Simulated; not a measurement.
# Cl6HgCs2Pd, PBE: a self-consistent calculation at fixed positions

Program: an electronic-structure code (development build), plane waves with its own PAW datasets. The cell is a crystal's, with a point defect. It was generated, and needn't be a real material.

## Input

Lengths are in Å, energies in eV and positions fractional. Keys for the starting density, mixing and convergence are left out.

```yaml
crystal:
  lattice:
    - [-0.033383, 7.443992, -0.007484]
    - [7.443113, -0.033383, 0.047065]
    - [3.670434, 3.710779, -5.431763]
  atoms:
    - { symbol: Cl, position: [0.993001, 0.013212, 0.001573] }
    - { symbol: Hg, position: [0.522063, 0.556001, 0.943201] }
    - { symbol: Cl, position: [0.299948, 0.276112, 0.420333] }
    - { symbol: Cl, position: [0.710899, 0.708066, 0.577847] }
    - { symbol: Cs, position: [0.759339, 0.255882, 0.498138] }
    - { symbol: Cs, position: [0.256262, 0.752511, 0.48994] }
    - { symbol: Cl, position: [0.2383, 0.234515, 0.995795] }
    - { symbol: Pd, position: [0.256151, 0.774087, 0.965873] }
    - { symbol: Cl, position: [0.753226, 0.786615, 0.990455] }
    - { symbol: Cl, position: [0.805152, 0.197193, 0.98884] }
kpoints:
  mp_grid: { grid: [3, 3, 4], shift: [0.5, 0.5, 0.0] }
magnetization:
  spin_polarized: false
scf:
  occupations: { method: fermi_dirac }
  lower_state_search: "off"
hamiltonian:
  pseudopotentials: { kind: paw }
  xc: pbe
basis:
  ecutwfc: 420
```

## Result

- Free energy: -38608.0953 eV per cell, -3860.8095 eV per atom (its zero depends on the PAW datasets)
- Energy extrapolated to zero smearing: -38608.0084 eV per cell
- Valence electrons: 98
- k-points at the start of the run: 19
- Spin: not polarised

Electrons near each atom are the smooth valence density's integral over a sphere (radii in Å: Cl 1.28, Hg 1.40, Cs 1.40, Pd 1.40). The spheres may overlap, only waves up to 11 Å⁻¹ are summed, and the values aren't ionic charges.

| Atom | Electrons |
|---|---|
| Cl 1 | 6.38 |
| Hg 2 | 18.96 |
| Cl 3 | 6.15 |
| Cl 4 | 6.61 |
| Cs 5 | 6.67 |
| Cs 6 | 6.67 |
| Cl 7 | 6.17 |
| Pd 8 | 17.11 |
| Cl 9 | 6.19 |
| Cl 10 | 6.35 |

Long-wave Fourier components of the smooth valence density, as its integral over the cell times exp(-iG·r), in electrons:

| h k l | d, Å | Re | Im |
|---|---|---|---|
| 0 1 0 | 6.183 | -7.00 | 15.6 |
| 1 0 1 | 6.153 | -9.53 | -13.6 |
| 1 0 0 | 6.142 | -12.8 | -7.86 |
| 0 1 1 | 6.111 | -11.5 | 9.89 |
| 0 0 1 | 5.451 | 31.5 | 9.53 |
| 1 -1 0 | 5.287 | 12.7 | 6.42 |
| 1 1 1 | 5.240 | 31.2 | -1.15 |
| 1 -1 1 | 3.815 | 9.47 | 8.65 |
| 1 1 0 | 3.792 | 26.7 | -10.1 |
| 1 -1 -1 | 3.776 | 12.0 | 3.64 |
| 1 1 2 | 3.763 | 27.7 | 6.06 |
| 2 0 1 | 3.722 | 10.2 | 0.31 |
| 0 2 1 | 3.721 | 9.87 | -5.87 |
| 0 1 -1 | 3.282 | 5.61 | 16.6 |

This state isn't known to be the ground state.
